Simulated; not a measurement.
# ScO2Cu, a composed functional: a self-consistent calculation at fixed positions

Program: an electronic-structure code (development build), plane waves with its own PAW datasets. The cell is strained, with displaced atoms. It was generated, and needn't be a real material.

## Input

Lengths are in Å, energies in eV and positions fractional. Keys for the starting density, mixing and convergence are left out.

```yaml
crystal:
  lattice:
    - [1.616547, 2.767154, 0.029325]
    - [-1.668816, 2.797331, -0.031135]
    - [-1.544287, 0.940648, 5.678371]
  atoms:
    - { symbol: Sc, position: [0.431324, 0.998064, 0.497286] }
    - { symbol: O, position: [0.144241, 0.785877, 0.333429] }
    - { symbol: O, position: [0.972296, 0.170779, 0.721626] }
    - { symbol: Cu, position: [0.956212, 0.905938, 0.043466], spin: 1.0 }
kpoints:
  mp_grid: { grid: [4, 4, 2], shift: [0, 0, 0] }
magnetization:
  spin_polarized: true
scf:
  occupations: { method: cold, width: 0.0148 }
hamiltonian:
  pseudopotentials: { kind: paw }
  xc:
    exchange: pbe
    correlation: pbe
    exx: { coeff: 0.319, omega: 0.327 }
basis:
  ecutwfc: 420
```

## Result

The hybrid ran on the mesh above. Its free energy and density were then corrected to a 6×7×3 mesh, by adding the change that a PBE run showed between the two meshes.

- Free energy: -9897.9415 eV per cell, -2474.4854 eV per atom (its zero depends on the PAW datasets)
- Valence electrons: 42
- k-points at the start of the run: 20
- Spin: collinear, with every site's spin moment under 0.01 μB

Electrons near each atom are the smooth valence density's integral over a sphere (radii in Å: Sc 1.40, O 0.95, Cu 1.40). The spheres may overlap, only waves up to 11 Å⁻¹ are summed, and the values aren't ionic charges.

| Atom | Electrons |
|---|---|
| Sc 1 | 10.25 |
| O 2 | 5.93 |
| O 3 | 5.73 |
| Cu 4 | 19.20 |

Long-wave Fourier components of the smooth valence density, as its integral over the cell times exp(-iG·r), in electrons:

| h k l | d, Å | Re | Im |
|---|---|---|---|
| 0 0 1 | 5.706 | 4.00 | -4.10 |
| 0 0 2 | 2.853 | 11.9 | -5.00 |
| 0 1 1 | 2.797 | 14.1 | 3.97 |
| 1 0 0 | 2.782 | 15.2 | -1.35 |
| 1 1 0 | 2.746 | 10.4 | 6.62 |
| 0 1 0 | 2.731 | 20.4 | 8.26 |
| 1 1 1 | 2.646 | 18.7 | 9.10 |
| 1 0 -1 | 2.641 | 18.3 | 9.11 |
| 1 0 1 | 2.381 | 12.5 | 5.24 |
| 0 1 2 | 2.338 | 11.4 | 2.11 |
| 1 1 -1 | 2.333 | 3.55 | 14.1 |
| 0 1 -1 | 2.226 | -3.40 | 7.37 |
| 1 1 2 | 2.159 | 1.93 | 5.47 |
| 1 0 -2 | 2.137 | -2.48 | 7.35 |

This state isn't known to be the ground state.
